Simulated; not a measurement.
# Be16Co16, r2SCAN: a self-consistent calculation at fixed positions

Program: an electronic-structure code (development build), plane waves with its own PAW datasets. The cell is strained, with displaced atoms. It was generated, and needn't be a real material.

## Input

Lengths are in Å, energies in eV and positions fractional. Keys for the starting density, mixing and convergence are left out.

```yaml
crystal:
  lattice:
    - [5.282773, -0.040233, -5.278994]
    - [-0.010155, 5.259618, 0.030077]
    - [5.246054, 0.019922, 5.242275]
  atoms:
    - { symbol: Be, position: [0.002134, 0.990455, 0.005298] }
    - { symbol: Be, position: [0.001591, 0.498635, 0.00926] }
    - { symbol: Be, position: [0.254093, 0.00319, 0.239163] }
    - { symbol: Be, position: [0.995209, 0.015205, 0.52622] }
    - { symbol: Be, position: [0.264498, 0.506069, 0.253958] }
    - { symbol: Be, position: [0.99439, 0.482847, 0.491597] }
    - { symbol: Be, position: [0.49839, 0.979392, 0.487103] }
    - { symbol: Be, position: [0.242654, 0.002186, 0.756682] }
    - { symbol: Be, position: [0.496963, 0.496793, 0.504201] }
    - { symbol: Be, position: [0.251977, 0.506397, 0.750999] }
    - { symbol: Be, position: [0.754167, 0.009175, 0.753] }
    - { symbol: Be, position: [0.502174, 0.989134, 0.998443] }
    - { symbol: Be, position: [0.746677, 0.509997, 0.761427] }
    - { symbol: Be, position: [0.507106, 0.522965, 0.984384] }
    - { symbol: Be, position: [0.74877, 0.983572, 0.255433] }
    - { symbol: Be, position: [0.723842, 0.49491, 0.250745] }
    - { symbol: Co, position: [0.981577, 0.253303, 0.244941] }
    - { symbol: Co, position: [0.012584, 0.747709, 0.256916] }
    - { symbol: Co, position: [0.254892, 0.233765, 0.491631] }
    - { symbol: Co, position: [0.988798, 0.236356, 0.746756] }
    - { symbol: Co, position: [0.248248, 0.746608, 0.501804] }
    - { symbol: Co, position: [0.989747, 0.74352, 0.750878] }
    - { symbol: Co, position: [0.502789, 0.241604, 0.748782] }
    - { symbol: Co, position: [0.257041, 0.243042, 0.994727] }
    - { symbol: Co, position: [0.503646, 0.743247, 0.75044] }
    - { symbol: Co, position: [0.254937, 0.76392, 0.01843] }
    - { symbol: Co, position: [0.734095, 0.239806, 0.009924] }
    - { symbol: Co, position: [0.493397, 0.242678, 0.25356] }
    - { symbol: Co, position: [0.763558, 0.753556, 0.005292] }
    - { symbol: Co, position: [0.499637, 0.752996, 0.259599] }
    - { symbol: Co, position: [0.743836, 0.262099, 0.494782] }
    - { symbol: Co, position: [0.738061, 0.735211, 0.51086] }
kpoints:
  mp_grid: { grid: [3, 4, 3], shift: [0.5, 0.5, 0.0] }
magnetization:
  spin_polarized: false
scf:
  occupations: { method: gaussian, width: 0.0109 }
  lower_state_search: "off"
hamiltonian:
  pseudopotentials: { kind: paw }
  xc: r2scan
basis:
  ecutwfc: 500
```

## Result

- Free energy: -83601.2772 eV per cell, -2612.5399 eV per atom (its zero depends on the PAW datasets)
- Energy extrapolated to zero smearing: -83601.2766 eV per cell
- Valence electrons: 304
- k-points at the start of the run: 18
- Spin: not polarised

Electrons near each atom are the smooth valence density's integral over a sphere (radii in Å: Be 1.31, Co 1.39). The spheres may overlap, only waves up to 11 Å⁻¹ are summed, and the values aren't ionic charges.

| Atom | Electrons |
|---|---|
| Be 1 | 2.46 |
| Be 2 | 2.37 |
| Be 3 | 2.66 |
| Be 4 | 2.57 |
| Be 5 | 2.51 |
| Be 6 | 2.43 |
| Be 7 | 2.63 |
| Be 8 | 2.39 |
| Be 9 | 2.57 |
| Be 10 | 2.30 |
| Be 11 | 2.53 |
| Be 12 | 2.54 |
| Be 13 | 2.54 |
| Be 14 | 2.50 |
| Be 15 | 2.46 |
| Be 16 | 2.56 |
| Co 17 | 17.07 |
| Co 18 | 17.10 |
| Co 19 | 17.12 |
| Co 20 | 17.19 |
| Co 21 | 17.15 |
| Co 22 | 17.17 |
| Co 23 | 17.14 |
| Co 24 | 17.11 |
| Co 25 | 17.24 |
| Co 26 | 17.22 |
| Co 27 | 17.16 |
| Co 28 | 17.27 |
| Co 29 | 17.20 |
| Co 30 | 17.35 |
| Co 31 | 17.20 |
| Co 32 | 17.19 |

Long-wave Fourier components of the smooth valence density, as its integral over the cell times exp(-iG·r), in electrons:

| h k l | d, Å | Re | Im |
|---|---|---|---|
| 1 0 0 | 7.468 | -4.24 | 2.65 |
| 0 0 1 | 7.416 | -1.67 | -2.79 |
| 1 0 1 | 5.264 | -2.18 | 0.62 |
| 1 0 -1 | 5.260 | 5.44 | -0.46 |
| 0 1 0 | 5.259 | 3.29 | 0.53 |
| 1 -1 0 | 4.322 | -2.88 | -6.80 |
| 0 1 1 | 4.301 | 3.85 | -0.71 |
| 0 1 -1 | 4.279 | 5.13 | -0.93 |
| 1 1 0 | 4.278 | 1.70 | -1.87 |
| 1 -1 -1 | 3.741 | 0.52 | -7.28 |
| 2 0 0 | 3.734 | 0.00 | 3.80 |
| 1 -1 1 | 3.728 | -0.21 | 7.35 |
| 1 1 1 | 3.714 | -0.60 | 2.28 |
| 0 0 2 | 3.708 | -0.66 | -2.51 |

This state isn't known to be the ground state.
